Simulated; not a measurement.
# Mn2C2Rb2, a composed functional: a self-consistent calculation at fixed positions

Program: an electronic-structure code (development build), plane waves with its own PAW datasets. The cell is a known structure type with other elements put in, at an estimated volume. It was generated, and needn't be a real material.

## Input

Lengths are in Å, energies in eV and positions fractional. Keys for the starting density, mixing and convergence are left out.

```yaml
crystal:
  lattice:
    - [4.007065, 0.0, 0.0]
    - [0.0, 4.007065, 0.0]
    - [0.0, 0.0, 7.472152]
  atoms:
    - { symbol: Mn, position: [0.0, 0.0, 0.0] }
    - { symbol: Mn, position: [0.5, 0.5, 0.0] }
    - { symbol: C, position: [0.0, 0.5, 0.1764] }
    - { symbol: C, position: [0.5, 0.0, 0.8236] }
    - { symbol: Rb, position: [0.0, 0.5, 0.6414] }
    - { symbol: Rb, position: [0.5, 0.0, 0.3586] }
kpoints:
  mp_grid: { grid: [5, 5, 3], shift: [0.5, 0.5, 0.5] }
magnetization:
  spin_polarized: false
scf:
  occupations: { method: fermi_dirac, width: 0.0132 }
  lower_state_search: "off"
hamiltonian:
  pseudopotentials: { kind: paw }
  xc: { exchange: rpbe, correlation: pbe }
basis:
  ecutwfc: 420
```

## Result

- Free energy: -14851.7622 eV per cell, -2475.2937 eV per atom (its zero depends on the PAW datasets)
- Energy extrapolated to zero smearing: -14851.7574 eV per cell
- Valence electrons: 56
- k-points at the start of the run: 12
- Spin: not polarised

Electrons near each atom are the smooth valence density's integral over a sphere (radii in Å: Mn 1.40, C 1.06, Rb 1.40). The spheres may overlap, only waves up to 11 Å⁻¹ are summed, and the values aren't ionic charges.

| Atom | Electrons |
|---|---|
| Mn 1 | 14.17 |
| Mn 2 | 14.17 |
| C 3 | 3.33 |
| C 4 | 3.33 |
| Rb 5 | 7.53 |
| Rb 6 | 7.53 |

Long-wave Fourier components of the smooth valence density, as its integral over the cell times exp(-iG·r), in electrons:

| h k l | d, Å | Re | Im |
|---|---|---|---|
| 0 0 1 | 7.472 | 21.8 | 0.00 |
| 0 0 2 | 3.736 | 17.4 | 0.00 |
| 0 1 1 | 3.531 | 0.00 | -2.73 |
| 0 1 -1 | 3.531 | 0.00 | 2.73 |
| 1 0 1 | 3.531 | 0.00 | 2.73 |
| 1 0 -1 | 3.531 | 0.00 | -2.73 |
| 1 1 0 | 2.833 | 7.83 | 0.00 |
| 1 -1 0 | 2.833 | 7.83 | 0.00 |
| 0 1 2 | 2.733 | 0.00 | 10.3 |
| 0 1 -2 | 2.733 | 0.00 | -10.3 |
| 1 0 2 | 2.733 | 0.00 | -10.3 |
| 1 0 -2 | 2.733 | 0.00 | 10.3 |
| 1 1 1 | 2.649 | 21.8 | 0.00 |
| 1 1 -1 | 2.649 | 21.8 | 0.00 |

This state isn't known to be the ground state.
